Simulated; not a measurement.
# Yb4Au6Pb4, BLYP: a self-consistent calculation at fixed positions

Program: an electronic-structure code (development build), plane waves with its own PAW datasets. The cell is a known structure type with other elements put in, at an estimated volume. It was generated, and needn't be a real material.

## Input

Lengths are in Å, energies in eV and positions fractional. Keys for the starting density, mixing and convergence are left out.

```yaml
crystal:
  lattice:
    - [4.943776, 0.0, 0.0]
    - [-2.471888, 4.28144, 0.0]
    - [-2.471888, 1.427147, 16.207621]
  atoms:
    - { symbol: Yb, position: [0.42303, 0.57697, 0.26909] }
    - { symbol: Yb, position: [0.57697, 0.42303, 0.73091] }
    - { symbol: Yb, position: [0.5, 0.5, 0.5] }
    - { symbol: Yb, position: [0.0, 0.0, 0.0] }
    - { symbol: Au, position: [0.06424, 0.93576, 0.19272] }
    - { symbol: Au, position: [0.93576, 0.06424, 0.80728] }
    - { symbol: Au, position: [0.20272, 0.79728, 0.60816] }
    - { symbol: Au, position: [0.79728, 0.20272, 0.39184] }
    - { symbol: Au, position: [0.35619, 0.64381, 0.06857] }
    - { symbol: Au, position: [0.64381, 0.35619, 0.93143] }
    - { symbol: Pb, position: [0.12563, 0.87437, 0.37689] }
    - { symbol: Pb, position: [0.87437, 0.12563, 0.62311] }
    - { symbol: Pb, position: [0.29116, 0.70884, 0.87348] }
    - { symbol: Pb, position: [0.70884, 0.29116, 0.12652] }
kpoints:
  mp_grid: { grid: [4, 4, 2], shift: [0.5, 0.5, 0.0] }
magnetization:
  spin_polarized: false
scf:
  occupations: { method: fermi_dirac, width: 0.0296 }
  lower_state_search: "off"
hamiltonian:
  pseudopotentials: { kind: paw }
  xc: blyp
basis:
  ecutwfc: 420
```

## Result

- Free energy: -182075.9635 eV per cell, -13005.4260 eV per atom (its zero depends on the PAW datasets)
- Energy extrapolated to zero smearing: -182075.9524 eV per cell
- Valence electrons: 266
- k-points at the start of the run: 12
- Spin: not polarised

Electrons near each atom are the smooth valence density's integral over a sphere (radii in Å: Yb 1.40, Au 1.40, Pb 1.40). The spheres may overlap, only waves up to 11 Å⁻¹ are summed, and the values aren't ionic charges.

| Atom | Electrons |
|---|---|
| Yb 1 | 22.02 |
| Yb 2 | 22.02 |
| Yb 3 | 21.99 |
| Yb 4 | 22.09 |
| Au 5 | 17.89 |
| Au 6 | 17.89 |
| Au 7 | 17.86 |
| Au 8 | 17.86 |
| Au 9 | 17.89 |
| Au 10 | 17.89 |
| Pb 11 | 12.17 |
| Pb 12 | 12.17 |
| Pb 13 | 12.08 |
| Pb 14 | 12.08 |

Long-wave Fourier components of the smooth valence density, as its integral over the cell times exp(-iG·r), in electrons:

| h k l | d, Å | Re | Im |
|---|---|---|---|
| 0 0 1 | 16.208 | 12.0 | 0.00 |
| 0 0 2 | 8.104 | 5.29 | 0.00 |
| 0 0 3 | 5.402 | 8.64 | 0.00 |
| 0 1 0 | 4.265 | -7.60 | 0.00 |
| 1 0 0 | 4.265 | -7.60 | 0.00 |
| 1 -1 -1 | 4.265 | -7.61 | 0.00 |
| 0 1 1 | 4.217 | 32.1 | 0.00 |
| 1 0 -1 | 4.217 | 32.1 | 0.00 |
| 1 -1 0 | 4.217 | 32.1 | 0.00 |
| 0 0 4 | 4.052 | 6.20 | 0.00 |
| 0 1 -1 | 4.038 | -1.26 | 0.00 |
| 1 0 1 | 4.038 | -1.26 | 0.00 |
| 1 -1 -2 | 4.038 | -1.26 | 0.00 |
| 0 1 2 | 3.918 | 18.4 | 0.00 |

This state isn't known to be the ground state.
